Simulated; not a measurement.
# CoO3Ca2, PBEsol +U: a self-consistent calculation at fixed positions

Program: an electronic-structure code (development build), plane waves with its own PAW datasets. The cell is strained, with displaced atoms. It was generated, and needn't be a real material.

## Input

Lengths are in Å, energies in eV and positions fractional. Keys for the starting density, mixing and convergence are left out.

```yaml
crystal:
  lattice:
    - [2.380063, 2.242141, 0.001905]
    - [2.378891, -2.240898, -0.005879]
    - [1.520391, -0.017935, -10.554086]
  atoms:
    - { symbol: Co, position: [0.695266, 0.682124, 0.500085] }
    - { symbol: O, position: [0.166099, 0.193841, 0.501235] }
    - { symbol: O, position: [0.811951, 0.854765, 0.322523] }
    - { symbol: Ca, position: [0.327827, 0.307047, 0.273936] }
    - { symbol: Ca, position: [0.212637, 0.167078, 0.714255] }
    - { symbol: O, position: [0.697925, 0.739876, 0.667515] }
kpoints:
  mp_grid: { grid: [6, 6, 2], shift: [0.5, 0.5, 0.5] }
magnetization:
  spin_polarized: true
scf:
  occupations: { method: fermi_dirac }
hamiltonian:
  pseudopotentials: { kind: paw }
  xc: pbesol
  hubbard:
    projectors: all-electron-ortho-atomic
    sites:
      - { species: Co, l: d, u_eff: 4.65 }
      - { species: O, l: p, u_eff: 5.59 }
    v: [{ species: [Co, O], l: [d, p], v: 1.44, r_cut: 2.179 }]
basis:
  ecutwfc: 420
```

## Result

- Free energy: -10360.0303 eV per cell, -1726.6717 eV per atom (its zero depends on the PAW datasets)
- Energy extrapolated to zero smearing: -10360.0115 eV per cell
- Valence electrons: 55
- k-points at the start of the run: 36
- Spin: collinear
- Total spin moment of the cell: about 2.7 μB

Electrons near each atom are the smooth valence density's integral over a sphere (radii in Å: Co 1.39, O 0.95, Ca 1.40). The spheres may overlap, only waves up to 11 Å⁻¹ are summed, and the values aren't ionic charges. The spin moments are the program's own, from other spheres that don't overlap.

| Atom | Electrons | Spin moment, μB |
|---|---|---|
| Co 1 | 16.69 | 2.29 |
| O 2 | 5.64 | 0.01 |
| O 3 | 5.75 | 0.01 |
| Ca 4 | 8.65 | 0.00 |
| Ca 5 | 8.73 | 0.00 |
| O 6 | 5.79 | 0.02 |

Long-wave Fourier components of the smooth valence density, as its integral over the cell times exp(-iG·r), in electrons:

| h k l | d, Å | Re | Im |
|---|---|---|---|
| 0 0 1 | 10.553 | -31.6 | -0.25 |
| 0 0 2 | 5.276 | -0.36 | -1.59 |
| 0 0 3 | 3.518 | -1.30 | 1.86 |
| 1 0 0 | 3.249 | -3.03 | 5.87 |
| 0 1 0 | 3.245 | -0.10 | 5.08 |
| 0 1 1 | 3.194 | 0.95 | -7.16 |
| 1 0 1 | 3.193 | 2.48 | -8.82 |
| 1 0 -1 | 3.024 | 1.43 | -10.7 |
| 0 1 -1 | 3.017 | 3.28 | -10.8 |
| 0 1 2 | 2.899 | -5.22 | 12.2 |
| 1 0 2 | 2.894 | -1.39 | 13.4 |
| 1 0 -2 | 2.655 | -0.40 | 10.4 |
| 0 1 -2 | 2.647 | -5.83 | 10.3 |
| 0 0 4 | 2.638 | 20.3 | 0.60 |

This state isn't known to be the ground state.
